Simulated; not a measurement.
# VO6Cs2Tl, revPBE0: a self-consistent calculation at fixed positions

Program: an electronic-structure code (development build), plane waves with its own PAW datasets. The cell is a known structure type with other elements put in, at an estimated volume. It was generated, and needn't be a real material.

## Input

Lengths are in Å, energies in eV and positions fractional. Keys for the starting density, mixing and convergence are left out.

```yaml
crystal:
  lattice:
    - [0.0, 4.410405, 4.410405]
    - [4.410405, 0.0, 4.410405]
    - [4.410405, 4.410405, 0.0]
  atoms:
    - { symbol: V, position: [0.0, 0.0, 0.0] }
    - { symbol: O, position: [0.79, 0.21, 0.21] }
    - { symbol: O, position: [0.21, 0.79, 0.21] }
    - { symbol: O, position: [0.21, 0.79, 0.79] }
    - { symbol: O, position: [0.79, 0.21, 0.79] }
    - { symbol: O, position: [0.21, 0.21, 0.79] }
    - { symbol: O, position: [0.79, 0.79, 0.21] }
    - { symbol: Cs, position: [0.25, 0.25, 0.25] }
    - { symbol: Cs, position: [0.75, 0.75, 0.75] }
    - { symbol: Tl, position: [0.5, 0.5, 0.5] }
kpoints:
  mp_grid: { grid: [2, 2, 2], shift: [0, 0, 0] }
magnetization:
  spin_polarized: false
scf:
  occupations: { method: cold, width: 0.1625 }
hamiltonian:
  pseudopotentials: { kind: paw }
  xc: revpbe0
basis:
  ecutwfc: 420
```

## Result

The hybrid ran on the mesh above. Its free energy and density were then corrected to a 4×4×4 mesh, by adding the change that a revPBE run showed between the two meshes.

- Free energy: -29128.0063 eV per cell, -2912.8006 eV per atom (its zero depends on the PAW datasets)
- Valence electrons: 80
- k-points at the start of the run: 3
- Spin: not polarised

Electrons near each atom are the smooth valence density's integral over a sphere (radii in Å: V 1.40, O 0.95, Cs 1.40, Tl 1.40). The spheres may overlap, only waves up to 11 Å⁻¹ are summed, and the values aren't ionic charges.

| Atom | Electrons |
|---|---|
| V 1 | 13.99 |
| O 2 | 5.55 |
| O 3 | 5.55 |
| O 4 | 5.55 |
| O 5 | 5.55 |
| O 6 | 5.55 |
| O 7 | 5.55 |
| Cs 8 | 6.74 |
| Cs 9 | 6.74 |
| Tl 10 | 10.83 |

Long-wave Fourier components of the smooth valence density, as its integral over the cell times exp(-iG·r), in electrons:

| h k l | d, Å | Re | Im |
|---|---|---|---|
| 0 0 1 | 5.093 | 8.91 | 0.00 |
| 0 1 0 | 5.093 | 8.91 | 0.00 |
| 1 0 0 | 5.093 | 8.91 | 0.00 |
| 1 1 1 | 5.093 | 8.91 | 0.00 |
| 0 1 1 | 4.410 | 20.6 | 0.00 |
| 1 0 1 | 4.410 | 20.6 | 0.00 |
| 1 1 0 | 4.410 | 20.6 | 0.00 |
| 0 1 -1 | 3.119 | 14.9 | 0.00 |
| 1 0 -1 | 3.119 | 14.9 | 0.00 |
| 1 1 2 | 3.119 | 14.9 | 0.00 |
| 1 2 1 | 3.119 | 14.9 | 0.00 |
| 1 -1 0 | 3.119 | 14.9 | 0.00 |
| 2 1 1 | 3.119 | 14.9 | 0.00 |
| 0 1 2 | 2.660 | -0.28 | 0.00 |

This state isn't known to be the ground state.
